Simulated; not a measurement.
# Sr4Zn3BO12, PBE: a self-consistent calculation at fixed positions

Program: an electronic-structure code (development build), plane waves with its own PAW datasets. The cell is a crystal's, with a point defect. It was generated, and needn't be a real material.

## Input

Lengths are in Å, energies in eV and positions fractional. Keys for the starting density, mixing and convergence are left out.

```yaml
crystal:
  lattice:
    - [7.404933, 3.693785, 0.066607]
    - [-0.275427, 7.938423, 0.060633]
    - [0.018145, 0.030317, 4.110162]
  atoms:
    - { symbol: Sr, position: [0.238801, 0.116877, 0.510962] }
    - { symbol: Sr, position: [0.257496, 0.628514, 0.51606] }
    - { symbol: Sr, position: [0.762574, 0.3634, 0.53121] }
    - { symbol: Sr, position: [0.757509, 0.871761, 0.513747] }
    - { symbol: Zn, position: [0.999452, 0.987103, 0.99366] }
    - { symbol: Zn, position: [0.993033, 0.502442, 0.955515] }
    - { symbol: Zn, position: [0.497367, 0.266009, 0.982708] }
    - { symbol: B, position: [0.481456, 0.759447, 0.986034] }
    - { symbol: O, position: [0.001871, 0.013351, 0.497162] }
    - { symbol: O, position: [0.993107, 0.509809, 0.491733] }
    - { symbol: O, position: [0.512774, 0.245765, 0.52622] }
    - { symbol: O, position: [0.487168, 0.749884, 0.452071] }
    - { symbol: O, position: [0.266687, 0.360565, 0.990394] }
    - { symbol: O, position: [0.265044, 0.869555, 0.036775] }
    - { symbol: O, position: [0.726887, 0.121162, 0.007716] }
    - { symbol: O, position: [0.741148, 0.648141, 0.007515] }
    - { symbol: O, position: [0.006934, 0.252526, 0.011536] }
    - { symbol: O, position: [0.001904, 0.75401, 0.981623] }
    - { symbol: O, position: [0.526806, 0.988702, 0.004482] }
    - { symbol: O, position: [0.49964, 0.512866, 0.979628] }
kpoints:
  mp_grid: { grid: [3, 3, 5], shift: [0.5, 0.0, 0.0] }
magnetization:
  spin_polarized: false
scf:
  occupations: { method: fermi_dirac }
  lower_state_search: "off"
hamiltonian:
  pseudopotentials: { kind: paw }
  xc: pbe
total_charge: -1
basis:
  ecutwfc: 420
```

## Result

- Free energy: -31088.5509 eV per cell, -1554.4275 eV per atom (its zero depends on the PAW datasets)
- Energy extrapolated to zero smearing: -31088.2738 eV per cell
- Valence electrons: 152
- k-points at the start of the run: 23
- Spin: not polarised

Electrons near each atom are the smooth valence density's integral over a sphere (radii in Å: Sr 1.40, Zn 1.40, B 1.15, O 0.95). The spheres may overlap, only waves up to 11 Å⁻¹ are summed, and the values aren't ionic charges.

| Atom | Electrons |
|---|---|
| Sr 1 | 8.07 |
| Sr 2 | 8.07 |
| Sr 3 | 8.06 |
| Sr 4 | 8.07 |
| Zn 5 | 12.06 |
| Zn 6 | 12.14 |
| Zn 7 | 12.99 |
| B 8 | 2.50 |
| O 9 | 5.63 |
| O 10 | 5.60 |
| O 11 | 5.58 |
| O 12 | 5.52 |
| O 13 | 5.65 |
| O 14 | 5.65 |
| O 15 | 5.63 |
| O 16 | 5.52 |
| O 17 | 5.59 |
| O 18 | 5.65 |
| O 19 | 5.48 |
| O 20 | 5.58 |

Long-wave Fourier components of the smooth valence density, as its integral over the cell times exp(-iG·r), in electrons:

| h k l | d, Å | Re | Im |
|---|---|---|---|
| 1 0 0 | 7.528 | 7.75 | 0.85 |
| 0 1 0 | 7.226 | 0.93 | -6.13 |
| 1 1 0 | 6.814 | 1.63 | 8.66 |
| 1 -1 0 | 4.383 | 0.60 | -7.02 |
| 0 0 1 | 4.110 | 25.6 | 5.39 |
| 2 1 0 | 4.109 | -5.46 | -12.2 |
| 1 2 0 | 3.961 | 25.5 | -0.26 |
| 2 0 0 | 3.764 | 26.2 | 0.87 |
| 1 0 1 | 3.623 | 3.13 | 2.65 |
| 0 2 0 | 3.613 | 4.42 | 1.88 |
| 1 0 -1 | 3.592 | 5.60 | -1.41 |
| 0 1 1 | 3.587 | 3.09 | -9.82 |
| 0 1 -1 | 3.558 | -3.92 | -1.26 |
| 1 1 1 | 3.547 | -6.12 | 8.29 |

This state isn't known to be the ground state.
